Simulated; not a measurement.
# Sn2Y2Au2, a composed functional: a self-consistent calculation at fixed positions

Program: an electronic-structure code (development build), plane waves with its own PAW datasets. The cell is strained, with displaced atoms. It was generated, and needn't be a real material.

## Input

Lengths are in Å, energies in eV and positions fractional. Keys for the starting density, mixing and convergence are left out.

```yaml
crystal:
  lattice:
    - [2.23012, 3.891985, 0.022663]
    - [-2.312974, 3.939822, 0.014481]
    - [0.013012, 0.034107, 7.1898]
  atoms:
    - { symbol: Sn, position: [0.685917, 0.662054, 0.474378] }
    - { symbol: Sn, position: [0.341322, 0.319403, 0.954922] }
    - { symbol: "Y", position: [0.997585, 0.99545, 0.256642] }
    - { symbol: "Y", position: [0.00426, 0.005069, 0.745632] }
    - { symbol: Au, position: [0.66546, 0.659111, 0.083337] }
    - { symbol: Au, position: [0.333332, 0.328686, 0.555664] }
kpoints:
  mp_grid: { grid: [3, 3, 2], shift: [0, 0, 0] }
magnetization:
  spin_polarized: false
scf:
  occupations: { method: fermi_dirac }
hamiltonian:
  pseudopotentials: { kind: paw }
  xc: { exchange: pbe, correlation: pbe, exx: { coeff: 0.27 } }
basis:
  ecutwfc: 420
```

## Result

The hybrid ran on the mesh above. Its free energy and density were then corrected to a 5×5×3 mesh, by adding the change that a PBE run showed between the two meshes.

- Free energy: -46061.5910 eV per cell, -7676.9318 eV per atom (its zero depends on the PAW datasets)
- Valence electrons: 88
- k-points at the start of the run: 10
- Spin: not polarised

Electrons near each atom are the smooth valence density's integral over a sphere (radii in Å: Sn 1.40, Y 1.40, Au 1.40). The spheres may overlap, only waves up to 11 Å⁻¹ are summed, and the values aren't ionic charges.

| Atom | Electrons |
|---|---|
| Sn 1 | 12.57 |
| Sn 2 | 12.49 |
| Y 3 | 8.92 |
| Y 4 | 8.94 |
| Au 5 | 18.08 |
| Au 6 | 18.15 |

Long-wave Fourier components of the smooth valence density, as the integral over the cell of the density times exp(-iG·r), in electrons:

| h k l | d, Å | Re | Im |
|---|---|---|---|
| 0 0 1 | 7.189 | -2.23 | -1.25 |
| 0 1 0 | 3.966 | -10.3 | -1.15 |
| 1 1 0 | 3.915 | -11.4 | -0.38 |
| 1 0 0 | 3.893 | -10.0 | 0.66 |
| 0 0 2 | 3.595 | 21.3 | -12.1 |
| 0 1 1 | 3.475 | 13.8 | 5.89 |
| 0 1 -1 | 3.470 | -13.2 | 3.64 |
| 1 1 1 | 3.452 | -11.0 | -5.74 |
| 1 0 1 | 3.435 | 12.0 | 5.04 |
| 1 1 -1 | 3.425 | 13.8 | -5.88 |
| 1 0 -1 | 3.412 | -14.4 | 4.48 |
| 0 1 2 | 2.665 | -18.5 | 2.96 |
| 0 1 -2 | 2.661 | -24.9 | -7.58 |
| 1 1 2 | 2.661 | -26.5 | 6.00 |

This state isn't known to be the ground state.
